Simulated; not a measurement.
# C4H5Cl, r2SCAN: a self-consistent calculation at fixed positions

Program: an electronic-structure code (development build), plane waves with its own PAW datasets. The system is an isolated atom, molecule or cluster in a periodic box.

## Input

Lengths are in Å, energies in eV and positions fractional. Keys for the starting density, mixing and convergence are left out.

```yaml
crystal:
  lattice:
    - [13.345207, 0.0, 0.0]
    - [0.0, 12.460899, 0.0]
    - [0.0, 0.0, 12.388338]
  atoms:
    - { symbol: C, position: [0.592273474, 0.415694719, 0.446726555] }
    - { symbol: C, position: [0.514764959, 0.460646774, 0.437658968] }
    - { symbol: C, position: [0.416498813, 0.519320603, 0.424318452] }
    - { symbol: C, position: [0.39651996, 0.578880956, 0.532078517] }
    - { symbol: H, position: [0.66209515, 0.361884812, 0.451639855] }
    - { symbol: H, position: [0.415630961, 0.577738814, 0.364004428] }
    - { symbol: H, position: [0.357049572, 0.460731302, 0.418809691] }
    - { symbol: H, position: [0.33790485, 0.638115188, 0.511293139] }
    - { symbol: Cl, position: [0.349993429, 0.486841153, 0.635995572] }
    - { symbol: H, position: [0.461236794, 0.621765844, 0.557460398] }
kpoints:
  mp_grid: { grid: [1, 1, 1], shift: [0.0, 0.0, 0.0] }
magnetization:
  spin_polarized: false
scf:
  occupations: { method: fermi_dirac }
  lower_state_search: "off"
hamiltonian:
  pseudopotentials: { kind: paw }
  xc: r2scan
basis:
  ecutwfc: 500
```

## Result

- Free energy: -2168.4429 eV per cell, -216.8443 eV per atom (its zero depends on the PAW datasets)
- Energy extrapolated to zero smearing: -2168.4429 eV per cell
- Valence electrons: 28
- k-points at the start of the run: 1
- Spin: not polarised

Electrons near each atom are the smooth valence density's integral over a sphere (radii in Å: C 1.06, H 0.66, Cl 1.28). The spheres may overlap, only waves up to 11 Å⁻¹ are summed, and the values aren't ionic charges.

| Atom | Electrons |
|---|---|
| C 1 | 4.50 |
| C 2 | 4.61 |
| C 3 | 4.68 |
| C 4 | 4.43 |
| H 5 | 0.75 |
| H 6 | 0.94 |
| H 7 | 0.89 |
| H 8 | 0.87 |
| Cl 9 | 6.29 |
| H 10 | 0.92 |

Long-wave Fourier components of the smooth valence density, as its integral over the cell times exp(-iG·r), in electrons:

| h k l | d, Å | Re | Im |
|---|---|---|---|
| 1 0 0 | 13.345 | -21.0 | -8.74 |
| 0 1 0 | 12.461 | -24.9 | -0.37 |
| 0 0 1 | 12.388 | -23.1 | 0.36 |
| 1 1 0 | 9.108 | 22.0 | 8.53 |
| 1 -1 0 | 9.108 | 15.3 | 7.98 |
| 1 0 1 | 9.079 | 21.8 | 7.40 |
| 1 0 -1 | 9.079 | 13.5 | 5.13 |
| 0 1 1 | 8.785 | 19.3 | -0.29 |
| 0 1 -1 | 8.785 | 21.3 | 0.67 |
| 1 1 1 | 7.338 | -21.6 | -7.74 |
| 1 1 -1 | 7.338 | -15.9 | -4.38 |
| 1 -1 1 | 7.338 | -17.0 | -6.02 |
| 1 -1 -1 | 7.338 | -7.81 | -5.40 |
| 2 0 0 | 6.673 | 6.14 | 10.3 |

This state isn't known to be the ground state.
